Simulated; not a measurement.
# O6Li2Ta, PBE: a self-consistent calculation at fixed positions

Program: an electronic-structure code (development build), plane waves with its own PAW datasets. The system is an isolated atom, molecule or cluster in a periodic box.

## Input

Lengths are in Å, energies in eV and positions fractional. Keys for the starting density, mixing and convergence are left out.

```yaml
crystal:
  lattice:
    - [16.745947, 0.0, 0.0]
    - [0.0, 16.745947, 0.0]
    - [0.0, 0.0, 16.745947]
  atoms:
    - { symbol: O, position: [0.401962866, 0.499308988, 0.444717496] }
    - { symbol: Li, position: [0.447600972, 0.355900862, 0.59244566] }
    - { symbol: O, position: [0.447600972, 0.468996573, 0.59244566] }
    - { symbol: O, position: [0.512231807, 0.390866094, 0.477813042] }
    - { symbol: O, position: [0.487768193, 0.609133906, 0.522186958] }
    - { symbol: Li, position: [0.552399028, 0.644099138, 0.40755434] }
    - { symbol: O, position: [0.552399028, 0.531003427, 0.40755434] }
    - { symbol: O, position: [0.598037134, 0.500691012, 0.555282504] }
    - { symbol: Ta, position: [0.5, 0.5, 0.5] }
kpoints:
  mp_grid: { grid: [1, 1, 1], shift: [0.0, 0.0, 0.0] }
magnetization:
  spin_polarized: true
scf:
  occupations: { method: gaussian, width: 0.1396 }
hamiltonian:
  pseudopotentials: { kind: paw }
  xc: pbe
basis:
  ecutwfc: 420
```

## Result

- Free energy: -13736.6753 eV per cell, -1526.2973 eV per atom (its zero depends on the PAW datasets)
- Energy extrapolated to zero smearing: -13736.6475 eV per cell
- Valence electrons: 55
- k-points at the start of the run: 1
- Spin: collinear
- Total spin moment of the cell: about 5.0 μB

Electrons near each atom are the smooth valence density's integral over a sphere (radii in Å: O 0.95, Li 1.40, Ta 1.40). The spheres may overlap, only waves up to 11 Å⁻¹ are summed, and the values aren't ionic charges. The spin moments are the program's own, from other spheres that don't overlap.

| Atom | Electrons | Spin moment, μB |
|---|---|---|
| O 1 | 5.44 | 0.89 |
| Li 2 | 2.68 | 0.00 |
| O 3 | 5.60 | 0.58 |
| O 4 | 5.51 | 0.72 |
| O 5 | 5.51 | 0.72 |
| Li 6 | 2.68 | 0.00 |
| O 7 | 5.60 | 0.58 |
| O 8 | 5.44 | 0.89 |
| Ta 9 | 13.06 | -0.04 |

Long-wave Fourier components of the smooth valence density, as its integral over the cell times exp(-iG·r), in electrons:

| h k l | d, Å | Re | Im |
|---|---|---|---|
| 0 0 1 | 16.746 | -50.5 | 0.00 |
| 0 1 0 | 16.746 | -49.4 | 0.00 |
| 1 0 0 | 16.746 | -50.9 | 0.00 |
| 0 1 1 | 11.841 | 47.5 | 0.00 |
| 0 1 -1 | 11.841 | 43.2 | 0.00 |
| 1 0 1 | 11.841 | 47.5 | 0.00 |
| 1 0 -1 | 11.841 | 46.1 | 0.00 |
| 1 1 0 | 11.841 | 44.2 | 0.00 |
| 1 -1 0 | 11.841 | 46.9 | 0.00 |
| 1 1 1 | 9.668 | -43.1 | 0.00 |
| 1 1 -1 | 9.668 | -38.5 | 0.00 |
| 1 -1 1 | 9.668 | -41.3 | 0.00 |
| 1 -1 -1 | 9.668 | -44.4 | 0.00 |
| 0 0 2 | 8.373 | 38.6 | 0.00 |

This state isn't known to be the ground state.
